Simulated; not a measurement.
# Se4Mo2, PBE: a self-consistent calculation at fixed positions

Program: an electronic-structure code (development build), plane waves with its own PAW datasets. The cell is a slab in vacuum. It was generated, and needn't be a real material.

## Input

Lengths are in Å, energies in eV and positions fractional. Keys for the starting density, mixing and convergence are left out.

```yaml
crystal:
  lattice:
    - [3.355993, 0.0, 0.0]
    - [1.743422, 6.941213, 0.0]
    - [0.0, 0.0, 13.706594]
  atoms:
    - { symbol: Se, position: [0.932615, 0.217509, 0.149795] }
    - { symbol: Se, position: [0.419915, 0.136015, 0.366497] }
    - { symbol: Mo, position: [0.499754, 0.99997, 0.065484] }
    - { symbol: Mo, position: [0.069693, 0.894952, 0.262582] }
    - { symbol: Se, position: [0.161126, 0.716476, 0.108997] }
    - { symbol: Se, position: [0.70995, 0.655232, 0.328932] }
kpoints:
  mp_grid: { grid: [6, 3, 1], shift: [0.0, 0.0, 0.0] }
magnetization:
  spin_polarized: false
scf:
  occupations: { method: fermi_dirac }
  lower_state_search: "off"
hamiltonian:
  pseudopotentials: { kind: paw }
  xc: pbe
basis:
  ecutwfc: 420
```

## Result

- Free energy: -31787.8699 eV per cell, -5297.9783 eV per atom (its zero depends on the PAW datasets)
- Energy extrapolated to zero smearing: -31787.7869 eV per cell
- Valence electrons: 92
- k-points at the start of the run: 10
- Spin: not polarised

Electrons near each atom are the smooth valence density's integral over a sphere (radii in Å: Se 1.40, Mo 1.40). The spheres may overlap, only waves up to 11 Å⁻¹ are summed, and the values aren't ionic charges.

| Atom | Electrons |
|---|---|
| Se 1 | 15.03 |
| Se 2 | 14.76 |
| Mo 3 | 12.47 |
| Mo 4 | 12.52 |
| Se 5 | 15.07 |
| Se 6 | 14.94 |

Long-wave Fourier components of the smooth valence density, as its integral over the cell times exp(-iG·r), in electrons:

| h k l | d, Å | Re | Im |
|---|---|---|---|
| 0 0 1 | 13.707 | 14.7 | -66.9 |
| 0 1 0 | 6.941 | 23.3 | 8.61 |
| 0 0 2 | 6.853 | -15.0 | -8.61 |
| 0 1 1 | 6.192 | 14.2 | -10.9 |
| 0 1 -1 | 6.192 | -0.18 | 18.2 |
| 0 1 2 | 4.877 | 0.81 | -8.94 |
| 0 1 -2 | 4.877 | 0.60 | -0.77 |
| 0 0 3 | 4.569 | 11.1 | -22.4 |
| 0 1 3 | 3.816 | -1.77 | 4.14 |
| 0 1 -3 | 3.816 | 8.16 | 15.6 |
| 0 2 0 | 3.471 | -16.7 | -23.7 |
| 0 0 4 | 3.427 | -29.0 | -22.5 |
| 0 2 1 | 3.364 | -20.3 | 20.5 |
| 0 2 -1 | 3.364 | 12.8 | -9.01 |

This state isn't known to be the ground state.
